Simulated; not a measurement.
# Nb2Br6Cs2, a composed functional: a self-consistent calculation at fixed positions

Program: an electronic-structure code (development build), plane waves with its own PAW datasets. The cell is a known structure type with other elements put in, at an estimated volume. It was generated, and needn't be a real material.

## Input

Lengths are in Å, energies in eV and positions fractional. Keys for the starting density, mixing and convergence are left out.

```yaml
crystal:
  lattice:
    - [3.893906, 6.744442, 0.0]
    - [-3.893906, 6.744442, 0.0]
    - [0.0, 0.0, 6.664315]
  atoms:
    - { symbol: Nb, position: [0.0, 0.0, 0.0] }
    - { symbol: Nb, position: [0.0, 0.0, 0.5] }
    - { symbol: Br, position: [0.153, 0.153, 0.25] }
    - { symbol: Br, position: [0.847, 0.306, 0.75] }
    - { symbol: Br, position: [0.694, 0.153, 0.25] }
    - { symbol: Br, position: [0.847, 0.847, 0.75] }
    - { symbol: Br, position: [0.153, 0.694, 0.25] }
    - { symbol: Br, position: [0.306, 0.847, 0.75] }
    - { symbol: Cs, position: [0.3333, 0.3334, 0.75] }
    - { symbol: Cs, position: [0.6666, 0.6667, 0.25] }
kpoints:
  mp_grid: { grid: [3, 3, 3], shift: [0.0, 0.0, 0.0] }
magnetization:
  spin_polarized: false
scf:
  occupations: { method: fermi_dirac }
  lower_state_search: "off"
hamiltonian:
  pseudopotentials: { kind: paw }
  xc: { exchange: { rpw86: 0.82, pbe: 0.18 }, correlation: pbe }
basis:
  ecutwfc: 420
```

## Result

- Free energy: -37480.7156 eV per cell, -3748.0716 eV per atom (its zero depends on the PAW datasets)
- Energy extrapolated to zero smearing: -37480.4746 eV per cell
- Valence electrons: 86
- k-points at the start of the run: 8
- Spin: not polarised

Electrons near each atom are the smooth valence density's integral over a sphere (radii in Å: Nb 1.40, Br 1.40, Cs 1.40). The spheres may overlap, only waves up to 11 Å⁻¹ are summed, and the values aren't ionic charges.

| Atom | Electrons |
|---|---|
| Nb 1 | 11.34 |
| Nb 2 | 11.34 |
| Br 3 | 6.16 |
| Br 4 | 6.16 |
| Br 5 | 6.16 |
| Br 6 | 6.16 |
| Br 7 | 6.16 |
| Br 8 | 6.16 |
| Cs 9 | 6.65 |
| Cs 10 | 6.65 |

Long-wave Fourier components of the smooth valence density, as its integral over the cell times exp(-iG·r), in electrons:

| h k l | d, Å | Re | Im |
|---|---|---|---|
| 0 1 0 | 6.744 | 24.9 | 0.00 |
| 1 0 0 | 6.744 | 24.9 | 0.00 |
| 1 1 0 | 6.744 | 24.9 | 0.00 |
| 0 1 1 | 4.740 | 2.56 | 0.00 |
| 0 1 -1 | 4.740 | -2.56 | 0.00 |
| 1 0 1 | 4.740 | 2.56 | 0.00 |
| 1 0 -1 | 4.740 | -2.56 | 0.00 |
| 1 1 1 | 4.740 | -2.57 | 0.00 |
| 1 1 -1 | 4.740 | 2.57 | 0.00 |
| 1 -1 0 | 3.894 | 18.3 | 0.01 |
| 1 2 0 | 3.894 | 18.3 | 0.00 |
| 2 1 0 | 3.894 | 18.3 | 0.00 |
| 0 2 0 | 3.372 | 1.53 | 0.00 |
| 2 0 0 | 3.372 | 1.53 | 0.00 |

This state isn't known to be the ground state.
